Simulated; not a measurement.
# CrNdS2, PBE +U: a self-consistent calculation at fixed positions

Program: an electronic-structure code (development build), plane waves with its own PAW datasets. The cell is a known structure type with other elements put in, then strained and with its atoms displaced. It was generated, and needn't be a real material.

## Input

Lengths are in Å, energies in eV and positions fractional. Keys for the starting density, mixing and convergence are left out.

```yaml
crystal:
  lattice:
    - [6.936753, 0.038082, 0.085086]
    - [-0.898351, 3.383535, 0.014589]
    - [0.027312, -1.791351, 3.026862]
  atoms:
    - { symbol: Cr, position: [0.994028, 0.975679, 0.983667], spin: 3.0 }
    - { symbol: Nd, position: [0.498454, 0.007471, 0.51588], spin: -3.0 }
    - { symbol: S, position: [0.789573, 0.537244, 0.258963] }
    - { symbol: S, position: [0.206894, 0.490194, 0.743976] }
kpoints:
  mp_grid: { grid: [3, 6, 6], shift: [0.5, 0.5, 0.0] }
magnetization:
  spin_polarized: true
scf:
  occupations: { method: gaussian, width: 0.0125 }
hamiltonian:
  pseudopotentials: { kind: paw }
  xc: pbe
  hubbard:
    sites:
      - { species: Cr, l: d, u_eff: 1.46 }
      - { species: Nd, l: f, u_eff: 6.24 }
    projectors: all-electron-ortho-atomic
basis:
  ecutwfc: 420
```

## Result

- Free energy: -12515.2986 eV per cell, -3128.8247 eV per atom (its zero depends on the PAW datasets)
- Energy extrapolated to zero smearing: -12515.2986 eV per cell
- Valence electrons: 40
- k-points at the start of the run: 54
- Spin: collinear
- Total spin moment of the cell: about 0.3 μB

Electrons near each atom are the smooth valence density's integral over a sphere (radii in Å: Cr 1.40, Nd 1.40, S 1.32). The spheres may overlap, only waves up to 11 Å⁻¹ are summed, and the values aren't ionic charges. The spin moments are the program's own, from other spheres that don't overlap.

| Atom | Electrons | Spin moment, μB |
|---|---|---|
| Cr 1 | 13.32 | 3.17 |
| Nd 2 | 11.66 | -3.05 |
| S 3 | 5.59 | -0.01 |
| S 4 | 5.57 | -0.01 |

Long-wave Fourier components of the smooth valence density, as its integral over the cell times exp(-iG·r), in electrons:

| h k l | d, Å | Re | Im |
|---|---|---|---|
| 1 0 0 | 6.660 | 3.65 | 0.39 |
| 2 0 0 | 3.330 | 11.9 | 0.77 |
| 0 0 1 | 3.040 | 2.56 | 1.63 |
| 1 -1 0 | 3.009 | 2.22 | -1.52 |
| 0 1 -1 | 2.990 | 2.36 | 0.17 |
| 0 1 0 | 2.929 | 10.4 | 1.58 |
| 1 0 -1 | 2.909 | 10.5 | -0.02 |
| 1 -1 1 | 2.907 | 10.5 | -0.86 |
| 1 0 1 | 2.641 | 17.8 | 0.72 |
| 2 -1 0 | 2.587 | 17.3 | 0.09 |
| 1 1 -1 | 2.578 | 17.3 | 0.82 |
| 1 1 0 | 2.441 | 1.85 | 1.83 |
| 2 -1 1 | 2.426 | 2.00 | 0.22 |
| 2 0 -1 | 2.403 | 1.92 | -0.83 |

This state isn't known to be the ground state. An open f shell has many self-consistent states, and a run often ends in a higher one.
